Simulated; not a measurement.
# La3Sn7Co2, r2SCAN +U: a self-consistent calculation at fixed positions

Program: an electronic-structure code (development build), plane waves with its own PAW datasets. The cell is a slab in vacuum. It was generated, and needn't be a real material.

## Input

Lengths are in Å, energies in eV and positions fractional. Keys for the starting density, mixing and convergence are left out.

```yaml
crystal:
  lattice:
    - [4.619881, 0.0, 0.0]
    - [-0.530407, -14.148848, 0.0]
    - [0.0, 0.0, 21.39681833]
  atoms:
    - { symbol: La, position: [0.958438, 0.657975, 0.52534458] }
    - { symbol: La, position: [0.967808, 0.374816, 0.44790003] }
    - { symbol: Sn, position: [0.46871, 0.834487, 0.50839324] }
    - { symbol: Sn, position: [0.465791, 0.202351, 0.46157965] }
    - { symbol: La, position: [0.447121, 0.040452, 0.60274468] }
    - { symbol: Sn, position: [0.994292, 0.019734, 0.48538931] }
    - { symbol: Sn, position: [0.467772, 0.469, 0.54680434] }
    - { symbol: Sn, position: [0.482345, 0.567296, 0.43063257] }
    - { symbol: Sn, position: [0.946991, 0.221313, 0.5814226] }
    - { symbol: Sn, position: [0.976019, 0.827861, 0.39725532] }
    - { symbol: Co, position: [0.471464, 0.287813, 0.56367232] }
    - { symbol: Co, position: [0.52412, 0.746814, 0.41417085] }
kpoints:
  mp_grid: { grid: [4, 2, 1], shift: [0.5, 0.0, 0.0] }
magnetization:
  spin_polarized: false
scf:
  occupations: { method: fermi_dirac }
  lower_state_search: "off"
hamiltonian:
  pseudopotentials: { kind: paw }
  xc: r2scan
  hubbard:
    projectors: all-electron-ortho-atomic
    sites: [{ species: Co, l: d, u_eff: 3.7 }]
efield:
  axis: 3
  dipole_correction: true
basis:
  ecutwfc: 500
```

## Result

- Free energy: -71319.0717 eV per cell, -5943.2560 eV per atom (its zero depends on the PAW datasets)
- Energy extrapolated to zero smearing: -71318.9114 eV per cell
- Valence electrons: 165
- k-points at the start of the run: 4
- Spin: not polarised

Electrons near each atom are the smooth valence density's integral over a sphere (radii in Å: La 1.40, Sn 1.40, Co 1.39). The spheres may overlap, only waves up to 11 Å⁻¹ are summed, and the values aren't ionic charges.

| Atom | Electrons |
|---|---|
| La 1 | 8.11 |
| La 2 | 8.10 |
| Sn 3 | 12.27 |
| Sn 4 | 12.20 |
| La 5 | 8.12 |
| Sn 6 | 12.07 |
| Sn 7 | 12.28 |
| Sn 8 | 12.31 |
| Sn 9 | 12.26 |
| Sn 10 | 12.16 |
| Co 11 | 16.68 |
| Co 12 | 16.71 |

Eigenvalues of the Hubbard occupation matrices (for one spin):

- Co 11 3d: 0.61 0.77 0.84 0.92 0.93
- Co 12 3d: 0.52 0.82 0.85 0.91 0.94

Long-wave Fourier components of the smooth valence density, as its integral over the cell times exp(-iG·r), in electrons:

| h k l | d, Å | Re | Im |
|---|---|---|---|
| 0 0 1 | 21.397 | -149 | -4.69 |
| 0 1 0 | 14.149 | 0.11 | -2.22 |
| 0 1 1 | 11.802 | 26.8 | 5.85 |
| 0 1 -1 | 11.802 | -24.8 | 0.56 |
| 0 0 2 | 10.698 | 108 | 7.49 |
| 0 1 2 | 8.534 | -44.9 | -8.63 |
| 0 1 -2 | 8.534 | 38.7 | -2.09 |
| 0 0 3 | 7.132 | -55.9 | -7.18 |
| 0 2 0 | 7.074 | -29.3 | 5.16 |
| 0 2 1 | 6.717 | 28.9 | 1.18 |
| 0 2 -1 | 6.717 | 21.6 | -10.4 |
| 0 1 3 | 6.369 | 46.5 | 7.88 |
| 0 1 -3 | 6.369 | -39.4 | 5.76 |
| 0 2 2 | 5.901 | -18.5 | -5.00 |

This state isn't known to be the ground state.
